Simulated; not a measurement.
# Ce2BiO2, PBE: a self-consistent calculation at fixed positions

Program: an electronic-structure code (development build), plane waves with its own PAW datasets. The cell matches entry 2106025 of the Crystallography Open Database, at 0.981 times its volume per atom.

## Input

Lengths are in Å, energies in eV and positions fractional. Keys for the starting density, mixing and convergence are left out.

```yaml
crystal:
  lattice:
    - [0.0, 4.007786, 0.0]
    - [4.007786, 0.0, 0.0]
    - [2.003893, 2.003893, -6.823369]
  atoms:
    - { symbol: Ce, position: [0.344, 0.344, 0.312] }
    - { symbol: Ce, position: [0.656, 0.656, 0.688] }
    - { symbol: Bi, position: [0.0, 0.0, 0.0] }
    - { symbol: O, position: [0.25, 0.75, 0.5] }
    - { symbol: O, position: [0.75, 0.25, 0.5] }
kpoints:
  mp_grid: { grid: [5, 5, 3], shift: [0.0, 0.0, 0.5] }
magnetization:
  spin_polarized: false
scf:
  occupations: { method: fermi_dirac }
  lower_state_search: "off"
hamiltonian:
  pseudopotentials: { kind: paw }
  xc: pbe
basis:
  ecutwfc: 420
```

## Result

- Free energy: -26690.6328 eV per cell, -5338.1266 eV per atom (its zero depends on the PAW datasets)
- Energy extrapolated to zero smearing: -26690.4143 eV per cell
- Valence electrons: 51
- k-points at the start of the run: 24
- Spin: not polarised

Electrons near each atom are the smooth valence density's integral over a sphere (radii in Å: Ce 1.40, Bi 1.40, O 0.95). The spheres may overlap, only waves up to 11 Å⁻¹ are summed, and the values aren't ionic charges.

| Atom | Electrons |
|---|---|
| Ce 1 | 9.33 |
| Ce 2 | 9.33 |
| Bi 3 | 12.95 |
| O 4 | 5.68 |
| O 5 | 5.68 |

Long-wave Fourier components of the smooth valence density, as its integral over the cell times exp(-iG·r), in electrons:

| h k l | d, Å | Re | Im |
|---|---|---|---|
| 0 0 1 | 6.823 | -5.69 | 0.00 |
| 0 1 0 | 3.845 | 2.84 | 0.00 |
| 0 1 1 | 3.845 | 2.84 | 0.00 |
| 1 0 0 | 3.845 | 2.84 | 0.00 |
| 1 0 1 | 3.845 | 2.84 | 0.00 |
| 0 0 2 | 3.412 | 10.8 | 0.00 |
| 0 1 2 | 3.007 | 17.0 | 0.00 |
| 0 1 -1 | 3.007 | 17.0 | 0.00 |
| 1 0 2 | 3.007 | 17.0 | 0.00 |
| 1 0 -1 | 3.007 | 17.0 | 0.00 |
| 1 1 1 | 2.834 | 6.97 | 0.00 |
| 1 -1 0 | 2.834 | 6.97 | 0.00 |
| 1 1 0 | 2.617 | 12.1 | 0.00 |
| 1 1 2 | 2.617 | 12.1 | 0.00 |

This state isn't known to be the ground state.
